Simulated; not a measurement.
# Ir2Ti2, PBE with spin-orbit coupling: a self-consistent calculation at fixed positions

Program: an electronic-structure code (development build), plane waves with its own PAW datasets. The cell is a known structure type with other elements put in, at an estimated volume. It was generated, and needn't be a real material.

## Input

Lengths are in Å, energies in eV and positions fractional. Keys for the starting density, mixing and convergence are left out.

```yaml
crystal:
  lattice:
    - [3.96936402, 0.0, 0.0]
    - [0.0, 3.96936402, 0.0]
    - [0.0, 0.0, 3.8019635]
  atoms:
    - { symbol: Ir, position: [0.5, 0.5, 0.0], spin: 1, spin_axis: [0.0, 0.0, 1.0] }
    - { symbol: Ir, position: [0.0, 0.0, 0.0], spin: 1, spin_axis: [0.0, 0.0, 1.0] }
    - { symbol: Ti, position: [0.0, 0.5, 0.5], spin: 1, spin_axis: [0.0, 0.0, 1.0] }
    - { symbol: Ti, position: [0.5, 0.0, 0.5], spin: 1, spin_axis: [0.0, 0.0, 1.0] }
kpoints:
  mp_grid: { grid: [5, 5, 5], shift: [0.5, 0.5, 0.5] }
magnetization:
  noncollinear: true
  spin_orbit: true
scf:
  occupations: { method: fermi_dirac }
hamiltonian:
  pseudopotentials: { kind: paw_fr }
  xc: pbe
basis:
  ecutwfc: 420
```

## Result

- Free energy: -28936.9228 eV per cell, -7234.2307 eV per atom (its zero depends on the PAW datasets)
- Energy extrapolated to zero smearing: -28936.8362 eV per cell
- Valence electrons: 58
- k-points at the start of the run: 18
- Spin: spinor wavefunctions, with every site's spin moment under 0.01 μB

Electrons near each atom are the smooth valence density's integral over a sphere (radii in Å: Ir 1.40, Ti 1.40). The spheres may overlap, only waves up to 11 Å⁻¹ are summed, and the values aren't ionic charges.

| Atom | Electrons |
|---|---|
| Ir 1 | 16.11 |
| Ir 2 | 16.11 |
| Ti 3 | 11.17 |
| Ti 4 | 11.17 |

Long-wave Fourier components of the smooth valence density, as its integral over the cell times exp(-iG·r), in electrons:

| h k l | d, Å | Re | Im |
|---|---|---|---|
| 0 0 1 | 3.802 | 6.93 | 0.00 |
| 1 1 0 | 2.807 | 4.76 | 0.00 |
| 1 -1 0 | 2.807 | 4.76 | 0.00 |
| 1 1 1 | 2.258 | 24.9 | 0.00 |
| 1 1 -1 | 2.258 | 24.9 | 0.00 |
| 1 -1 1 | 2.258 | 24.9 | 0.00 |
| 1 -1 -1 | 2.258 | 24.9 | 0.00 |
| 0 2 0 | 1.985 | 20.6 | 0.00 |
| 2 0 0 | 1.985 | 20.6 | 0.00 |
| 0 0 2 | 1.901 | 19.0 | 0.00 |
| 0 2 1 | 1.759 | 0.64 | 0.00 |
| 0 2 -1 | 1.759 | 0.64 | 0.00 |
| 2 0 1 | 1.759 | 0.64 | 0.00 |
| 2 0 -1 | 1.759 | 0.64 | 0.00 |

This state isn't known to be the ground state.
